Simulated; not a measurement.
# Be15O16, r2SCAN: a self-consistent calculation at fixed positions

Program: an electronic-structure code (development build), plane waves with its own PAW datasets. The cell is a slab in vacuum. It was generated, and needn't be a real material.

## Input

Lengths are in Å, energies in eV and positions fractional. Keys for the starting density, mixing and convergence are left out.

```yaml
crystal:
  lattice:
    - [10.66709005, 0.0, 0.0]
    - [-5.33354502, 9.23797096, 0.0]
    - [0.0, 0.0, 12.0]
  atoms:
    - { symbol: Be, position: [0.0, 0.25, 0.5] }
    - { symbol: Be, position: [0.0, 0.5, 0.5] }
    - { symbol: Be, position: [0.0, 0.75, 0.5] }
    - { symbol: Be, position: [0.25, 0.0, 0.5] }
    - { symbol: Be, position: [0.25, 0.25, 0.5] }
    - { symbol: Be, position: [0.25, 0.5, 0.5] }
    - { symbol: Be, position: [0.25, 0.75, 0.5] }
    - { symbol: Be, position: [0.5, 0.0, 0.5] }
    - { symbol: Be, position: [0.5, 0.25, 0.5] }
    - { symbol: Be, position: [0.5, 0.5, 0.5] }
    - { symbol: Be, position: [0.5, 0.75, 0.5] }
    - { symbol: Be, position: [0.75, 0.0, 0.5] }
    - { symbol: Be, position: [0.75, 0.25, 0.5] }
    - { symbol: Be, position: [0.75, 0.5, 0.5] }
    - { symbol: Be, position: [0.75, 0.75, 0.5] }
    - { symbol: O, position: [0.083333333, 0.166666667, 0.5], spin: 0.6667 }
    - { symbol: O, position: [0.083333333, 0.416666667, 0.5] }
    - { symbol: O, position: [0.083333333, 0.666666667, 0.5] }
    - { symbol: O, position: [0.083333333, 0.916666667, 0.5], spin: 0.6667 }
    - { symbol: O, position: [0.333333333, 0.166666667, 0.5] }
    - { symbol: O, position: [0.333333333, 0.416666667, 0.5] }
    - { symbol: O, position: [0.333333333, 0.666666667, 0.5] }
    - { symbol: O, position: [0.333333333, 0.916666667, 0.5] }
    - { symbol: O, position: [0.583333333, 0.166666667, 0.5] }
    - { symbol: O, position: [0.583333333, 0.416666667, 0.5] }
    - { symbol: O, position: [0.583333333, 0.666666667, 0.5] }
    - { symbol: O, position: [0.583333333, 0.916666667, 0.5] }
    - { symbol: O, position: [0.833333333, 0.166666667, 0.5] }
    - { symbol: O, position: [0.833333333, 0.416666667, 0.5] }
    - { symbol: O, position: [0.833333333, 0.666666667, 0.5] }
    - { symbol: O, position: [0.833333333, 0.916666667, 0.5], spin: 0.6667 }
kpoints:
  mp_grid: { grid: [2, 2, 1], shift: [0.0, 0.0, 0.0] }
magnetization:
  spin_polarized: true
scf:
  occupations: { method: fermi_dirac }
hamiltonian:
  pseudopotentials: { kind: paw }
  xc: r2scan
basis:
  ecutwfc: 500
```

## Result

- Free energy: -10535.1944 eV per cell, -339.8450 eV per atom (its zero depends on the PAW datasets)
- Energy extrapolated to zero smearing: -10535.1929 eV per cell
- Valence electrons: 126
- k-points at the start of the run: 2
- Spin: collinear
- Total spin moment of the cell: about 2.0 μB

Electrons near each atom are the smooth valence density's integral over a sphere (radii in Å: Be 1.31, O 0.95). The spheres may overlap, only waves up to 11 Å⁻¹ are summed, and the values aren't ionic charges. The spin moments are the program's own, from other spheres that don't overlap.

| Atom | Electrons | Spin moment, μB |
|---|---|---|
| Be 1 | 4.71 | 0.00 |
| Be 2 | 4.74 | 0.00 |
| Be 3 | 4.71 | 0.00 |
| Be 4 | 4.71 | 0.00 |
| Be 5 | 4.71 | 0.00 |
| Be 6 | 4.75 | 0.00 |
| Be 7 | 4.75 | 0.00 |
| Be 8 | 4.74 | 0.00 |
| Be 9 | 4.75 | 0.00 |
| Be 10 | 4.74 | 0.00 |
| Be 11 | 4.75 | 0.00 |
| Be 12 | 4.71 | 0.00 |
| Be 13 | 4.75 | 0.00 |
| Be 14 | 4.75 | 0.00 |
| Be 15 | 4.71 | 0.00 |
| O 16 | 5.65 | 0.46 |
| O 17 | 5.96 | 0.02 |
| O 18 | 5.96 | 0.02 |
| O 19 | 5.65 | 0.46 |
| O 20 | 5.96 | 0.00 |
| O 21 | 5.96 | 0.02 |
| O 22 | 5.96 | 0.00 |
| O 23 | 5.96 | 0.02 |
| O 24 | 5.96 | 0.00 |
| O 25 | 5.96 | 0.00 |
| O 26 | 5.96 | 0.02 |
| O 27 | 5.96 | 0.02 |
| O 28 | 5.96 | 0.00 |
| O 29 | 5.96 | 0.00 |
| O 30 | 5.96 | 0.00 |
| O 31 | 5.65 | 0.46 |

Long-wave Fourier components of the smooth valence density, as its integral over the cell times exp(-iG·r), in electrons:

| h k l | d, Å | Re | Im |
|---|---|---|---|
| 0 0 1 | 12.000 | -122 | 0.00 |
| 0 1 0 | 9.238 | -1.60 | -0.04 |
| 1 0 0 | 9.238 | -1.60 | 0.04 |
| 1 -1 0 | 9.238 | -1.60 | -0.04 |
| 0 1 1 | 7.320 | 1.54 | 0.04 |
| 0 1 -1 | 7.320 | 1.54 | 0.04 |
| 1 0 1 | 7.320 | 1.54 | -0.04 |
| 1 0 -1 | 7.320 | 1.54 | -0.04 |
| 1 -1 1 | 7.320 | 1.54 | 0.04 |
| 1 -1 -1 | 7.320 | 1.54 | 0.04 |
| 0 0 2 | 6.000 | 112 | 0.00 |
| 1 -2 0 | 5.333 | -1.15 | 0.00 |
| 1 1 0 | 5.333 | -1.15 | 0.00 |
| 2 -1 0 | 5.333 | -1.15 | 0.00 |

This state isn't known to be the ground state.
